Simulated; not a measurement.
# Ge6Pb3La2, PBE: a self-consistent calculation at fixed positions

Program: an electronic-structure code (development build), plane waves with its own PAW datasets. The cell is a known structure type with other elements put in, at an estimated volume. It was generated, and needn't be a real material.

## Input

Lengths are in Å, energies in eV and positions fractional. Keys for the starting density, mixing and convergence are left out.

```yaml
crystal:
  lattice:
    - [8.397688, 0.0, 0.0]
    - [-4.198844, 7.272615, 0.0]
    - [0.0, 0.0, 4.520424]
  atoms:
    - { symbol: Ge, position: [0.188, 0.0, 0.0] }
    - { symbol: Ge, position: [0.812, 0.812, 0.0] }
    - { symbol: Ge, position: [0.0, 0.188, 0.0] }
    - { symbol: Pb, position: [0.3775, 0.0, 0.5] }
    - { symbol: Pb, position: [0.6225, 0.6225, 0.5] }
    - { symbol: Pb, position: [0.0, 0.3775, 0.5] }
    - { symbol: La, position: [0.3333, 0.6667, 0.0] }
    - { symbol: La, position: [0.6667, 0.3333, 0.0] }
    - { symbol: Ge, position: [0.7089, 0.0, 0.5] }
    - { symbol: Ge, position: [0.2911, 0.2911, 0.5] }
    - { symbol: Ge, position: [0.0, 0.7089, 0.5] }
kpoints:
  mp_grid: { grid: [3, 3, 4], shift: [0.0, 0.0, 0.5] }
magnetization:
  spin_polarized: false
scf:
  occupations: { method: fermi_dirac }
  lower_state_search: "off"
hamiltonian:
  pseudopotentials: { kind: paw }
  xc: pbe
basis:
  ecutwfc: 420
```

## Result

- Free energy: -73988.1778 eV per cell, -6726.1980 eV per atom (its zero depends on the PAW datasets)
- Energy extrapolated to zero smearing: -73988.0846 eV per cell
- Valence electrons: 148
- k-points at the start of the run: 8
- Spin: not polarised

Electrons near each atom are the smooth valence density's integral over a sphere (radii in Å: Ge 1.40, Pb 1.40, La 1.40). The spheres may overlap, only waves up to 11 Å⁻¹ are summed, and the values aren't ionic charges.

| Atom | Electrons |
|---|---|
| Ge 1 | 12.83 |
| Ge 2 | 12.83 |
| Ge 3 | 12.83 |
| Pb 4 | 12.20 |
| Pb 5 | 12.20 |
| Pb 6 | 12.20 |
| La 7 | 8.13 |
| La 8 | 8.13 |
| Ge 9 | 12.75 |
| Ge 10 | 12.75 |
| Ge 11 | 12.75 |

Long-wave Fourier components of the smooth valence density, as its integral over the cell times exp(-iG·r), in electrons:

| h k l | d, Å | Re | Im |
|---|---|---|---|
| 0 1 0 | 7.273 | 14.8 | 0.00 |
| 1 0 0 | 7.273 | 14.8 | 0.00 |
| 1 -1 0 | 7.273 | 14.8 | 0.00 |
| 0 0 1 | 4.520 | -17.8 | 0.00 |
| 1 1 0 | 4.199 | -16.6 | -9.10 |
| 1 -2 0 | 4.199 | -16.6 | -9.10 |
| 2 -1 0 | 4.199 | -16.6 | 9.10 |
| 0 1 1 | 3.839 | 12.3 | 0.00 |
| 0 1 -1 | 3.839 | 12.3 | 0.00 |
| 1 0 1 | 3.839 | 12.3 | 0.00 |
| 1 0 -1 | 3.839 | 12.3 | 0.00 |
| 1 -1 1 | 3.839 | 12.3 | 0.00 |
| 1 -1 -1 | 3.839 | 12.3 | 0.00 |
| 0 2 0 | 3.636 | -8.05 | 0.00 |

This state isn't known to be the ground state.
